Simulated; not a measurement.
# Pd2Cr4O8, PBEsol: a self-consistent calculation at fixed positions

Program: an electronic-structure code (development build), plane waves with its own PAW datasets. The cell is a slab in vacuum. It was generated, and needn't be a real material.

## Input

Lengths are in Å, energies in eV and positions fractional. Keys for the starting density, mixing and convergence are left out.

```yaml
crystal:
  lattice:
    - [6.227316, 0.0, 0.0]
    - [3.034849, 5.190597, 0.0]
    - [0.0, 0.0, 17.811654]
  atoms:
    - { symbol: Pd, position: [0.280122, 0.3235, 0.140744] }
    - { symbol: Pd, position: [0.971654, 0.944859, 0.076924] }
    - { symbol: Cr, position: [0.792456, 0.779095, 0.250385] }
    - { symbol: Cr, position: [0.806144, 0.253369, 0.246157] }
    - { symbol: Cr, position: [0.300736, 0.76178, 0.250983] }
    - { symbol: Cr, position: [0.619274, 0.633416, 0.11032] }
    - { symbol: O, position: [0.497951, 0.476537, 0.183208] }
    - { symbol: O, position: [0.786754, 0.335085, 0.033393] }
    - { symbol: O, position: [0.909195, 0.496231, 0.179284] }
    - { symbol: O, position: [0.96471, 0.9467, 0.197188] }
    - { symbol: O, position: [0.483575, 0.919228, 0.182475] }
    - { symbol: O, position: [0.788842, 0.771068, 0.035424] }
    - { symbol: O, position: [0.301804, 0.297898, 0.026833] }
    - { symbol: O, position: [0.339082, 0.773011, 0.048648] }
kpoints:
  mp_grid: { grid: [4, 4, 1], shift: [0.5, 0.0, 0.0] }
magnetization:
  spin_polarized: false
scf:
  occupations: { method: fermi_dirac, width: 0.046 }
  lower_state_search: "off"
hamiltonian:
  pseudopotentials: { kind: paw }
  xc: pbesol
basis:
  ecutwfc: 420
```

## Result

- Free energy: -31673.2437 eV per cell, -2262.3746 eV per atom (its zero depends on the PAW datasets)
- Energy extrapolated to zero smearing: -31673.1353 eV per cell
- Valence electrons: 140
- k-points at the start of the run: 8
- Spin: not polarised

Electrons near each atom are the smooth valence density's integral over a sphere (radii in Å: Pd 1.40, Cr 1.40, O 0.95). The spheres may overlap, only waves up to 11 Å⁻¹ are summed, and the values aren't ionic charges.

| Atom | Electrons |
|---|---|
| Pd 1 | 17.14 |
| Pd 2 | 17.13 |
| Cr 3 | 13.33 |
| Cr 4 | 13.49 |
| Cr 5 | 13.23 |
| Cr 6 | 14.06 |
| O 7 | 5.65 |
| O 8 | 5.32 |
| O 9 | 5.61 |
| O 10 | 5.65 |
| O 11 | 5.56 |
| O 12 | 5.35 |
| O 13 | 5.23 |
| O 14 | 5.44 |

Long-wave Fourier components of the smooth valence density, as its integral over the cell times exp(-iG·r), in electrons:

| h k l | d, Å | Re | Im |
|---|---|---|---|
| 0 0 1 | 17.812 | 70.4 | -99.0 |
| 0 0 2 | 8.906 | -25.8 | -70.7 |
| 0 0 3 | 5.937 | -22.2 | -2.90 |
| 1 0 0 | 5.376 | 3.89 | 11.5 |
| 1 1 0 | 5.304 | 11.8 | -3.26 |
| 0 1 0 | 5.191 | -1.49 | 16.3 |
| 1 0 1 | 5.147 | 11.5 | 0.29 |
| 1 0 -1 | 5.147 | -7.26 | 2.94 |
| 1 1 1 | 5.084 | -1.15 | -9.08 |
| 1 1 -1 | 5.084 | 5.93 | 9.37 |
| 0 1 1 | 4.983 | 11.7 | 6.17 |
| 0 1 -1 | 4.983 | -14.7 | 2.28 |
| 1 0 2 | 4.602 | 1.04 | -5.41 |
| 1 0 -2 | 4.602 | 3.52 | -7.80 |

This state isn't known to be the ground state.
